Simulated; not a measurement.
# Cu4O6Ag4, r2SCAN +U: a self-consistent calculation at fixed positions

Program: an electronic-structure code (development build), plane waves with its own PAW datasets. The cell matches entry 1509785 of the Crystallography Open Database, at 1.012 times its volume per atom.

## Input

Lengths are in Å, energies in eV and positions fractional. Keys for the starting density, mixing and convergence are left out.

```yaml
crystal:
  lattice:
    - [-2.95491382, 2.95491382, 5.36530455]
    - [2.95491382, -2.95491382, 5.36530455]
    - [2.95491382, 2.95491382, -5.36530455]
  atoms:
    - { symbol: Cu, position: [0.5, 0.5, 0.0] }
    - { symbol: Cu, position: [0.5, 0.0, 0.0] }
    - { symbol: Cu, position: [0.0, 0.5, 0.5] }
    - { symbol: Cu, position: [0.5, 0.5, 0.5] }
    - { symbol: O, position: [0.394, 0.144, 0.25] }
    - { symbol: O, position: [0.144, 0.394, 0.75] }
    - { symbol: O, position: [0.606, 0.856, 0.75] }
    - { symbol: O, position: [0.856, 0.606, 0.25] }
    - { symbol: Ag, position: [0.0, 0.0, 0.0] }
    - { symbol: Ag, position: [0.0, 0.5, 0.0] }
    - { symbol: Ag, position: [0.5, 0.0, 0.5] }
    - { symbol: Ag, position: [0.0, 0.0, 0.5] }
    - { symbol: O, position: [0.625, 0.375, 0.25] }
    - { symbol: O, position: [0.375, 0.625, 0.75] }
kpoints:
  mp_grid: { grid: [4, 4, 4], shift: [0.5, 0.5, 0.5] }
magnetization:
  spin_polarized: false
scf:
  occupations: { method: fermi_dirac }
  lower_state_search: "off"
hamiltonian:
  pseudopotentials: { kind: paw }
  xc: r2scan
  hubbard:
    projectors: all-electron-ortho-atomic
    sites: [{ species: Cu, l: d, u_eff: 4.3 }]
basis:
  ecutwfc: 500
```

## Result

- Free energy: -60338.9640 eV per cell, -4309.9260 eV per atom (its zero depends on the PAW datasets)
- Energy extrapolated to zero smearing: -60338.8599 eV per cell
- Valence electrons: 188
- k-points at the start of the run: 11
- Spin: not polarised

Electrons near each atom are the smooth valence density's integral over a sphere (radii in Å: Cu 1.40, O 0.95, Ag 1.40). The spheres may overlap, only waves up to 11 Å⁻¹ are summed, and the values aren't ionic charges.

| Atom | Electrons |
|---|---|
| Cu 1 | 19.23 |
| Cu 2 | 19.23 |
| Cu 3 | 19.23 |
| Cu 4 | 19.23 |
| O 5 | 5.69 |
| O 6 | 5.69 |
| O 7 | 5.69 |
| O 8 | 5.69 |
| Ag 9 | 18.02 |
| Ag 10 | 18.02 |
| Ag 11 | 18.02 |
| Ag 12 | 18.02 |
| O 13 | 5.61 |
| O 14 | 5.61 |

Eigenvalues of the Hubbard occupation matrices (for one spin):

- Cu 1 3d: 0.78 0.97 0.99 0.99 1.00
- Cu 2 3d: 0.78 0.97 0.99 0.99 1.00
- Cu 3 3d: 0.78 0.97 0.99 0.99 1.00
- Cu 4 3d: 0.78 0.97 0.99 0.99 1.00

Long-wave Fourier components of the smooth valence density, as its integral over the cell times exp(-iG·r), in electrons:

| h k l | d, Å | Re | Im |
|---|---|---|---|
| 0 1 0 | 5.177 | -11.2 | 0.00 |
| 0 1 -1 | 5.177 | 11.2 | 0.00 |
| 1 0 0 | 5.177 | -11.2 | 0.00 |
| 1 0 -1 | 5.177 | -11.2 | 0.00 |
| 0 2 -1 | 3.297 | 8.79 | 0.00 |
| 1 1 0 | 3.297 | -8.79 | 0.00 |
| 1 1 -2 | 3.297 | 8.79 | 0.00 |
| 2 0 -1 | 3.297 | -8.79 | 0.00 |
| 1 2 -2 | 3.060 | -1.81 | 0.00 |
| 1 2 -1 | 3.060 | -1.81 | 0.00 |
| 2 1 -2 | 3.060 | -1.81 | 0.00 |
| 2 1 -1 | 3.060 | 1.81 | 0.00 |
| 1 -1 1 | 2.955 | -26.3 | 0.00 |
| 1 -1 -1 | 2.955 | 26.3 | 0.00 |

This state isn't known to be the ground state.
